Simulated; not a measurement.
# Er4As4Te3Se, a composed functional: a self-consistent calculation at fixed positions

Program: an electronic-structure code (development build), plane waves with its own PAW datasets. The cell is a crystal's, with a point defect. It was generated, and needn't be a real material.

## Input

Lengths are in Å, energies in eV and positions fractional. Keys for the starting density, mixing and convergence are left out.

```yaml
crystal:
  lattice:
    - [7.370828, 0.06932, 0.065751]
    - [0.037303, 3.970596, 0.008025]
    - [0.086122, 0.019534, 9.68905]
  atoms:
    - { symbol: Er, position: [0.233555, 0.243739, 0.338577] }
    - { symbol: Er, position: [0.282687, 0.762202, 0.841526] }
    - { symbol: Er, position: [0.748629, 0.249747, 0.162326] }
    - { symbol: Er, position: [0.772314, 0.753749, 0.65241] }
    - { symbol: As, position: [0.09484, 0.257777, 0.040075] }
    - { symbol: As, position: [0.396568, 0.727216, 0.541387] }
    - { symbol: As, position: [0.600409, 0.229608, 0.4538] }
    - { symbol: As, position: [0.89973, 0.769249, 0.963186] }
    - { symbol: Te, position: [0.090828, 0.249956, 0.658163] }
    - { symbol: Te, position: [0.41817, 0.763976, 0.141382] }
    - { symbol: Te, position: [0.582843, 0.241569, 0.850597] }
    - { symbol: Se, position: [0.902996, 0.768353, 0.351497] }
kpoints:
  mp_grid: { grid: [3, 5, 2], shift: [0.0, 0.0, 0.5] }
magnetization:
  spin_polarized: false
scf:
  occupations: { method: fermi_dirac }
  lower_state_search: standard
hamiltonian:
  pseudopotentials: { kind: paw }
  xc: { exchange: r2scan, correlation: pbe }
basis:
  ecutwfc: 500
```

## Result

- Free energy: -94310.6178 eV per cell, -7859.2181 eV per atom (its zero depends on the PAW datasets)
- Energy extrapolated to zero smearing: -94309.8853 eV per cell
- Valence electrons: 212
- k-points at the start of the run: 15
- Spin: not polarised

Electrons near each atom are the smooth valence density's integral over a sphere (radii in Å: Er 1.40, As 1.40, Te 1.40, Se 1.40). The spheres may overlap, only waves up to 11 Å⁻¹ are summed, and the values aren't ionic charges.

| Atom | Electrons |
|---|---|
| Er 1 | 19.89 |
| Er 2 | 19.99 |
| Er 3 | 19.94 |
| Er 4 | 19.92 |
| As 5 | 14.12 |
| As 6 | 14.06 |
| As 7 | 14.05 |
| As 8 | 14.10 |
| Te 9 | 14.27 |
| Te 10 | 14.26 |
| Te 11 | 14.28 |
| Se 12 | 15.09 |

Long-wave Fourier components of the smooth valence density, as its integral over the cell times exp(-iG·r), in electrons:

| h k l | d, Å | Re | Im |
|---|---|---|---|
| 0 0 1 | 9.688 | 0.54 | -0.86 |
| 1 0 0 | 7.369 | 0.30 | 1.31 |
| 1 0 1 | 5.916 | 12.2 | -4.16 |
| 1 0 -1 | 5.816 | 5.88 | 1.22 |
| 0 0 2 | 4.844 | -1.68 | 0.82 |
| 1 0 2 | 4.081 | 22.8 | -2.60 |
| 1 0 -2 | 4.015 | -24.7 | 4.14 |
| 0 1 0 | 3.970 | 6.17 | 0.92 |
| 2 0 0 | 3.684 | -28.4 | 9.23 |
| 0 1 1 | 3.678 | -28.4 | -2.38 |
| 0 1 -1 | 3.669 | 30.7 | -0.38 |
| 1 1 0 | 3.523 | -1.29 | 0.21 |
| 1 -1 0 | 3.468 | 2.17 | 3.90 |
| 2 0 1 | 3.464 | 12.8 | 3.50 |

This state isn't known to be the ground state.
